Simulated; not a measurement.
# Nb4H8, r2SCAN: a self-consistent calculation at fixed positions

Program: an electronic-structure code (development build), plane waves with its own PAW datasets. The cell is disordered. It was generated, and needn't be a real material.

## Input

Lengths are in Å, energies in eV and positions fractional. Keys for the starting density, mixing and convergence are left out.

```yaml
crystal:
  lattice:
    - [4.936095, -0.345315, -0.568829]
    - [-0.597115, 4.448091, 0.012055]
    - [0.558348, -0.011685, 4.549723]
  atoms:
    - { symbol: Nb, position: [0.760976, 0.702396, 0.912272] }
    - { symbol: Nb, position: [0.408226, 0.12514, 0.859277] }
    - { symbol: Nb, position: [0.181547, 0.782711, 0.34186] }
    - { symbol: Nb, position: [0.929425, 0.232377, 0.589277] }
    - { symbol: H, position: [0.362402, 0.637862, 0.996729] }
    - { symbol: H, position: [0.969413, 0.35813, 0.173337] }
    - { symbol: H, position: [0.27261, 0.528628, 0.781752] }
    - { symbol: H, position: [0.802499, 0.283077, 0.998841] }
    - { symbol: H, position: [0.180114, 0.421598, 0.059401] }
    - { symbol: H, position: [0.711519, 0.26445, 0.232117] }
    - { symbol: H, position: [0.828464, 0.085746, 0.14312] }
    - { symbol: H, position: [0.676557, 0.4565, 0.390294] }
kpoints:
  mp_grid: { grid: [4, 4, 4], shift: [0.0, 0.5, 0.0] }
magnetization:
  spin_polarized: false
scf:
  occupations: { method: cold, width: 0.1895 }
  lower_state_search: "off"
hamiltonian:
  pseudopotentials: { kind: paw }
  xc: r2scan
basis:
  ecutwfc: 500
```

## Result

- Free energy: -18372.9825 eV per cell, -1531.0819 eV per atom (its zero depends on the PAW datasets)
- Energy extrapolated to zero smearing: -18372.9841 eV per cell
- Valence electrons: 60
- k-points at the start of the run: 32
- Spin: not polarised

Electrons near each atom are the smooth valence density's integral over a sphere (radii in Å: Nb 1.40, H 0.66). The spheres may overlap, only waves up to 11 Å⁻¹ are summed, and the values aren't ionic charges.

| Atom | Electrons |
|---|---|
| Nb 1 | 11.52 |
| Nb 2 | 11.52 |
| Nb 3 | 11.42 |
| Nb 4 | 11.68 |
| H 5 | 0.74 |
| H 6 | 0.74 |
| H 7 | 0.67 |
| H 8 | 0.81 |
| H 9 | 0.68 |
| H 10 | 0.72 |
| H 11 | 0.73 |
| H 12 | 0.63 |

Long-wave Fourier components of the smooth valence density, as its integral over the cell times exp(-iG·r), in electrons:

| h k l | d, Å | Re | Im |
|---|---|---|---|
| 1 0 0 | 4.879 | 6.16 | 0.74 |
| 0 0 1 | 4.583 | 3.75 | 7.52 |
| 0 1 0 | 4.396 | 4.06 | -0.28 |
| 1 -1 0 | 3.651 | -5.28 | -5.67 |
| 1 0 1 | 3.348 | -16.6 | -0.13 |
| 1 0 -1 | 3.333 | -4.16 | 8.63 |
| 0 1 -1 | 3.196 | -9.01 | 2.16 |
| 0 1 1 | 3.149 | 7.66 | 6.10 |
| 1 1 0 | 2.982 | -0.82 | -4.28 |
| 1 -1 1 | 2.878 | 7.31 | -0.40 |
| 1 -1 -1 | 2.834 | 8.15 | -12.7 |
| 1 1 -1 | 2.508 | -14.9 | 13.5 |
| 1 1 1 | 2.491 | -9.79 | -6.89 |
| 2 0 0 | 2.440 | -5.10 | 5.96 |

This state isn't known to be the ground state.
